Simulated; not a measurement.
# S2Pr2Br2, PBE: a self-consistent calculation at fixed positions

Program: an electronic-structure code (development build), plane waves with its own PAW datasets. The cell is a known structure type with other elements put in, at an estimated volume. It was generated, and needn't be a real material.

## Input

Lengths are in Å, energies in eV and positions fractional. Keys for the starting density, mixing and convergence are left out.

```yaml
crystal:
  lattice:
    - [4.432516, 0.0, 0.0]
    - [0.0, 4.432516, 0.0]
    - [0.0, 0.0, 7.754691]
  atoms:
    - { symbol: S, position: [0.25, 0.25, 0.6485] }
    - { symbol: S, position: [0.75, 0.75, 0.3515] }
    - { symbol: Pr, position: [0.25, 0.25, 0.231] }
    - { symbol: Pr, position: [0.75, 0.75, 0.769] }
    - { symbol: Br, position: [0.75, 0.25, 0.0] }
    - { symbol: Br, position: [0.25, 0.75, 0.0] }
kpoints:
  mp_grid: { grid: [4, 4, 3], shift: [0.0, 0.0, 0.0] }
magnetization:
  spin_polarized: false
scf:
  occupations: { method: fermi_dirac }
  lower_state_search: "off"
hamiltonian:
  pseudopotentials: { kind: paw }
  xc: pbe
basis:
  ecutwfc: 420
```

## Result

- Free energy: -21247.3614 eV per cell, -3541.2269 eV per atom (its zero depends on the PAW datasets)
- Energy extrapolated to zero smearing: -21246.8557 eV per cell
- Valence electrons: 52
- k-points at the start of the run: 12
- Spin: not polarised

Electrons near each atom are the smooth valence density's integral over a sphere (radii in Å: S 1.32, Pr 1.40, Br 1.40). The spheres may overlap, only waves up to 11 Å⁻¹ are summed, and the values aren't ionic charges.

| Atom | Electrons |
|---|---|
| S 1 | 5.18 |
| S 2 | 5.18 |
| Pr 3 | 10.35 |
| Pr 4 | 10.35 |
| Br 5 | 6.32 |
| Br 6 | 6.32 |

Long-wave Fourier components of the smooth valence density, as its integral over the cell times exp(-iG·r), in electrons:

| h k l | d, Å | Re | Im |
|---|---|---|---|
| 0 0 1 | 7.755 | 8.37 | 0.00 |
| 0 0 2 | 3.877 | -8.49 | 0.00 |
| 0 1 1 | 3.848 | -8.71 | 0.00 |
| 0 1 -1 | 3.848 | 8.71 | 0.00 |
| 1 0 1 | 3.848 | -8.71 | 0.00 |
| 1 0 -1 | 3.848 | 8.71 | 0.00 |
| 1 1 0 | 3.134 | -11.4 | 0.00 |
| 1 -1 0 | 3.134 | 11.4 | 0.00 |
| 0 1 2 | 2.918 | -7.49 | 0.00 |
| 0 1 -2 | 2.918 | 7.49 | 0.00 |
| 1 0 2 | 2.918 | -7.49 | 0.00 |
| 1 0 -2 | 2.918 | 7.49 | 0.00 |
| 1 1 1 | 2.906 | 7.05 | 0.00 |
| 1 1 -1 | 2.906 | 7.05 | 0.00 |

This state isn't known to be the ground state.
